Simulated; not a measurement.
# IrCd2Na3O6, r2SCAN: a self-consistent calculation at fixed positions

Program: an electronic-structure code (development build), plane waves with its own PAW datasets. The cell is strained, with displaced atoms. It was generated, and needn't be a real material.

## Input

Lengths are in Å, energies in eV and positions fractional. Keys for the starting density, mixing and convergence are left out.

```yaml
crystal:
  lattice:
    - [2.842617, 5.016339, -0.147765]
    - [2.805108, -4.994626, 0.068227]
    - [2.010962, 0.125508, -5.495399]
  atoms:
    - { symbol: Ir, position: [0.982169, 0.987507, 0.005137] }
    - { symbol: Cd, position: [0.656703, 0.322354, 0.995486] }
    - { symbol: Cd, position: [0.321221, 0.66056, 0.00417] }
    - { symbol: Na, position: [0.494379, 0.484699, 0.496566] }
    - { symbol: Na, position: [0.829345, 0.167059, 0.511826] }
    - { symbol: Na, position: [0.16992, 0.819, 0.501977] }
    - { symbol: O, position: [0.637603, 0.934088, 0.20852] }
    - { symbol: O, position: [0.044056, 0.339041, 0.791503] }
    - { symbol: O, position: [0.380833, 0.090671, 0.784168] }
    - { symbol: O, position: [0.937962, 0.629797, 0.216453] }
    - { symbol: O, position: [0.776832, 0.772711, 0.791808] }
    - { symbol: O, position: [0.230021, 0.224304, 0.206868] }
kpoints:
  mp_grid: { grid: [4, 4, 4], shift: [0.5, 0.0, 0.5] }
magnetization:
  spin_polarized: false
scf:
  occupations: { method: gaussian, width: 0.1122 }
  lower_state_search: "off"
hamiltonian:
  pseudopotentials: { kind: paw }
  xc: r2scan
basis:
  ecutwfc: 500
```

## Result

- Free energy: -36362.4337 eV per cell, -3030.2028 eV per atom (its zero depends on the PAW datasets)
- Energy extrapolated to zero smearing: -36362.3991 eV per cell
- Valence electrons: 120
- k-points at the start of the run: 32
- Spin: not polarised

Electrons near each atom are the smooth valence density's integral over a sphere (radii in Å: Ir 1.40, Cd 1.40, Na 1.40, O 0.95). The spheres may overlap, only waves up to 11 Å⁻¹ are summed, and the values aren't ionic charges.

| Atom | Electrons |
|---|---|
| Ir 1 | 16.20 |
| Cd 2 | 18.80 |
| Cd 3 | 18.71 |
| Na 4 | 8.39 |
| Na 5 | 8.39 |
| Na 6 | 8.34 |
| O 7 | 5.69 |
| O 8 | 5.66 |
| O 9 | 5.64 |
| O 10 | 5.64 |
| O 11 | 5.64 |
| O 12 | 5.63 |

Long-wave Fourier components of the smooth valence density, as its integral over the cell times exp(-iG·r), in electrons:

| h k l | d, Å | Re | Im |
|---|---|---|---|
| 0 0 1 | 5.463 | 33.1 | 0.12 |
| 1 -1 0 | 5.002 | -0.38 | -0.24 |
| 0 1 0 | 4.682 | 0.96 | -1.71 |
| 1 0 0 | 4.652 | 0.76 | 1.04 |
| 1 0 1 | 4.328 | -2.49 | 0.68 |
| 0 1 1 | 4.228 | 2.62 | 0.66 |
| 1 -1 1 | 3.771 | -1.75 | 0.34 |
| 1 -1 -1 | 3.612 | -2.62 | 0.93 |
| 0 1 -1 | 3.126 | -5.54 | -0.46 |
| 1 0 -1 | 3.071 | -2.16 | 0.72 |
| 1 -2 0 | 2.829 | 14.1 | 1.51 |
| 2 -1 0 | 2.809 | 12.2 | 4.28 |
| 1 0 2 | 2.800 | -7.65 | -1.69 |
| 1 1 1 | 2.799 | 14.0 | 3.90 |

This state isn't known to be the ground state.
